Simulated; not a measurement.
# Ru2Zn6, PBE: a self-consistent calculation at fixed positions

Program: an electronic-structure code (development build), plane waves with its own PAW datasets. The cell is strained, with displaced atoms. It was generated, and needn't be a real material.

## Input

Lengths are in Å, energies in eV and positions fractional. Keys for the starting density, mixing and convergence are left out.

```yaml
crystal:
  lattice:
    - [-0.016991, 3.759499, 0.031393]
    - [3.92656, -0.016991, -0.011373]
    - [1.978248, 1.806489, -7.930759]
  atoms:
    - { symbol: Ru, position: [0.117608, 0.104732, 0.763896] }
    - { symbol: Ru, position: [0.877244, 0.885343, 0.231786] }
    - { symbol: Zn, position: [0.520345, 0.985263, 0.008154] }
    - { symbol: Zn, position: [0.007395, 0.506511, 0.991961] }
    - { symbol: Zn, position: [0.751559, 0.236705, 0.502933] }
    - { symbol: Zn, position: [0.248472, 0.743556, 0.504616] }
    - { symbol: Zn, position: [0.625555, 0.631814, 0.739656] }
    - { symbol: Zn, position: [0.368698, 0.359628, 0.262338] }
kpoints:
  mp_grid: { grid: [5, 5, 3], shift: [0.5, 0.0, 0.0] }
magnetization:
  spin_polarized: false
scf:
  occupations: { method: fermi_dirac }
  lower_state_search: "off"
hamiltonian:
  pseudopotentials: { kind: paw }
  xc: pbe
basis:
  ecutwfc: 420
```

## Result

- Free energy: -31672.3970 eV per cell, -3959.0496 eV per atom (its zero depends on the PAW datasets)
- Energy extrapolated to zero smearing: -31672.3295 eV per cell
- Valence electrons: 104
- k-points at the start of the run: 38
- Spin: not polarised

Electrons near each atom are the smooth valence density's integral over a sphere (radii in Å: Ru 1.40, Zn 1.40). The spheres may overlap, only waves up to 11 Å⁻¹ are summed, and the values aren't ionic charges.

| Atom | Electrons |
|---|---|
| Ru 1 | 15.05 |
| Ru 2 | 15.04 |
| Zn 3 | 11.50 |
| Zn 4 | 11.46 |
| Zn 5 | 11.38 |
| Zn 6 | 11.38 |
| Zn 7 | 11.42 |
| Zn 8 | 11.37 |

Long-wave Fourier components of the smooth valence density, as the integral over the cell of the density times exp(-iG·r), in electrons:

| h k l | d, Å | Re | Im |
|---|---|---|---|
| 0 0 1 | 7.940 | 1.34 | 0.58 |
| 0 0 2 | 3.970 | -4.04 | -1.33 |
| 0 1 1 | 3.817 | 2.66 | 0.75 |
| 0 1 0 | 3.807 | 5.94 | 1.51 |
| 1 0 0 | 3.671 | 3.93 | 0.80 |
| 1 0 1 | 3.644 | 4.71 | 2.07 |
| 0 1 2 | 3.162 | 0.98 | -1.16 |
| 0 1 -1 | 3.145 | 2.33 | 2.27 |
| 1 0 -1 | 3.089 | 0.82 | 0.11 |
| 1 0 2 | 3.041 | 2.32 | 1.99 |
| 1 -1 0 | 2.727 | 1.74 | 2.39 |
| 1 1 1 | 2.703 | 1.47 | 2.06 |
| 0 0 3 | 2.647 | -1.92 | 0.82 |
| 1 -1 -1 | 2.592 | 0.28 | 1.13 |

This state isn't known to be the ground state.
